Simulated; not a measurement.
# Co6Sm2B4, PBE +U: a self-consistent calculation at fixed positions

Program: an electronic-structure code (development build), plane waves with its own PAW datasets. The cell matches entry 1540132 of the Crystallography Open Database, at 1.038 times its volume per atom.

## Input

Lengths are in Å, energies in eV and positions fractional. Keys for the starting density, mixing and convergence are left out.

```yaml
crystal:
  lattice:
    - [2.58657618, 4.48008155, 0.0]
    - [7.75972854, -4.48008155, 0.0]
    - [0.0, 0.0, 3.03201396]
  atoms:
    - { symbol: Co, position: [0.25, 0.25, 0.5] }
    - { symbol: Co, position: [0.75, 0.75, 0.5] }
    - { symbol: Co, position: [0.0, 0.5, 0.5] }
    - { symbol: Co, position: [0.5, 0.0, 0.5] }
    - { symbol: Co, position: [0.25, 0.75, 0.5] }
    - { symbol: Co, position: [0.75, 0.25, 0.5] }
    - { symbol: Sm, position: [0.0, 0.0, 0.0] }
    - { symbol: Sm, position: [0.5, 0.5, 0.0] }
    - { symbol: B, position: [0.0, 0.3333, 0.0] }
    - { symbol: B, position: [0.5, 0.8333, 0.0] }
    - { symbol: B, position: [0.49995, 0.16665, 0.0] }
    - { symbol: B, position: [0.99995, 0.66665, 0.0] }
kpoints:
  mp_grid: { grid: [4, 2, 6], shift: [0.0, 0.0, 0.0] }
magnetization:
  spin_polarized: true
scf:
  occupations: { method: fermi_dirac, width: 0.0236 }
hamiltonian:
  pseudopotentials: { kind: paw }
  xc: pbe
  hubbard:
    projectors: all-electron-ortho-atomic
    sites: [{ species: Sm, l: f, u_eff: 7.15 }]
basis:
  ecutwfc: 420
```

## Result

- Free energy: -47871.3565 eV per cell, -3989.2797 eV per atom (its zero depends on the PAW datasets)
- Energy extrapolated to zero smearing: -47871.3510 eV per cell
- Valence electrons: 146
- k-points at the start of the run: 28 (the crystal's symmetry wasn't imposed)
- Spin: collinear
- Total spin moment of the cell: about -9.8 μB

Electrons near each atom are the smooth valence density's integral over a sphere (radii in Å: Co 1.39, Sm 1.40, B 1.15). The spheres may overlap, only waves up to 11 Å⁻¹ are summed, and the values aren't ionic charges. The spin moments are the program's own, from other spheres that don't overlap.

| Atom | Electrons | Spin moment, μB |
|---|---|---|
| Co 1 | 17.17 | 0.09 |
| Co 2 | 17.17 | 0.09 |
| Co 3 | 17.17 | 0.10 |
| Co 4 | 17.17 | 0.10 |
| Co 5 | 17.17 | 0.09 |
| Co 6 | 17.17 | 0.09 |
| Sm 7 | 13.74 | -5.07 |
| Sm 8 | 13.74 | -5.07 |
| B 9 | 2.86 | 0.00 |
| B 10 | 2.86 | 0.00 |
| B 11 | 2.86 | 0.00 |
| B 12 | 2.86 | 0.00 |

Long-wave Fourier components of the smooth valence density, as its integral over the cell times exp(-iG·r), in electrons:

| h k l | d, Å | Re | Im |
|---|---|---|---|
| 1 -1 0 | 4.480 | -10.3 | 0.00 |
| 0 2 0 | 4.480 | -10.3 | 0.00 |
| 1 1 0 | 4.480 | -10.3 | 0.00 |
| 0 0 1 | 3.032 | -53.2 | 0.00 |
| 1 -3 0 | 2.587 | -4.72 | 0.00 |
| 2 0 0 | 2.587 | -4.72 | 0.00 |
| 1 3 0 | 2.587 | -4.72 | 0.00 |
| 1 -1 1 | 2.511 | 34.8 | 0.00 |
| 1 -1 -1 | 2.511 | 34.8 | 0.00 |
| 0 2 1 | 2.511 | 34.8 | 0.00 |
| 0 2 -1 | 2.511 | 34.8 | 0.00 |
| 1 1 1 | 2.511 | 34.8 | 0.00 |
| 1 1 -1 | 2.511 | 34.8 | 0.00 |
| 2 -2 0 | 2.240 | 73.2 | 0.00 |

This state isn't known to be the ground state. An open f shell has many self-consistent states, and a run often ends in a higher one.
